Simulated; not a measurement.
# F, PBE: a self-consistent calculation at fixed positions

Program: an electronic-structure code (development build), plane waves with its own PAW datasets. The system is an isolated atom, molecule or cluster in a periodic box.

## Input

Lengths are in Å, energies in eV and positions fractional. Keys for the starting density, mixing and convergence are left out.

```yaml
crystal:
  lattice:
    - [7.770729, 0.0, 0.0]
    - [0.0, 9.078189, 0.0]
    - [0.0, 0.0, 6.436756]
  atoms:
    - { symbol: F, position: [0.068401, 0.525538, 0.542556] }
kpoints:
  mp_grid: { grid: [1, 1, 1], shift: [0.0, 0.0, 0.0] }
magnetization:
  spin_polarized: false
scf:
  occupations: { method: fermi_dirac }
  lower_state_search: "off"
hamiltonian:
  pseudopotentials: { kind: paw }
  xc: pbe
basis:
  ecutwfc: 420
```

## Result

- Free energy: -804.0288 eV per cell, -804.0288 eV per atom (its zero depends on the PAW datasets)
- Energy extrapolated to zero smearing: -803.8937 eV per cell
- Valence electrons: 7
- k-points at the start of the run: 1
- Spin: not polarised

Electrons near each atom are the smooth valence density's integral over a sphere (radii in Å: F 0.96). The spheres may overlap, only waves up to 11 Å⁻¹ are summed, and the values aren't ionic charges.

| Atom | Electrons |
|---|---|
| F 1 | 6.24 |

Long-wave Fourier components of the smooth valence density, as its integral over the cell times exp(-iG·r), in electrons:

| h k l | d, Å | Re | Im |
|---|---|---|---|
| 0 1 0 | 9.078 | -6.68 | 1.08 |
| 1 0 0 | 7.771 | 6.08 | -2.78 |
| 0 0 1 | 6.437 | -6.31 | 1.73 |
| 1 1 0 | 5.903 | -5.37 | 3.60 |
| 1 -1 0 | 5.903 | -6.23 | 1.72 |
| 0 1 1 | 5.251 | 5.77 | -2.63 |
| 0 1 -1 | 5.251 | 6.30 | 0.68 |
| 1 0 1 | 4.957 | -4.80 | 4.02 |
| 1 0 -1 | 4.957 | -6.18 | 1.01 |
| 0 2 0 | 4.539 | 5.82 | -1.94 |
| 1 1 1 | 4.351 | 3.97 | -4.59 |
| 1 1 -1 | 4.351 | 5.76 | -1.93 |
| 1 -1 1 | 4.351 | 5.21 | -3.10 |
| 1 -1 -1 | 4.351 | 6.07 | -0.01 |

This state isn't known to be the ground state.
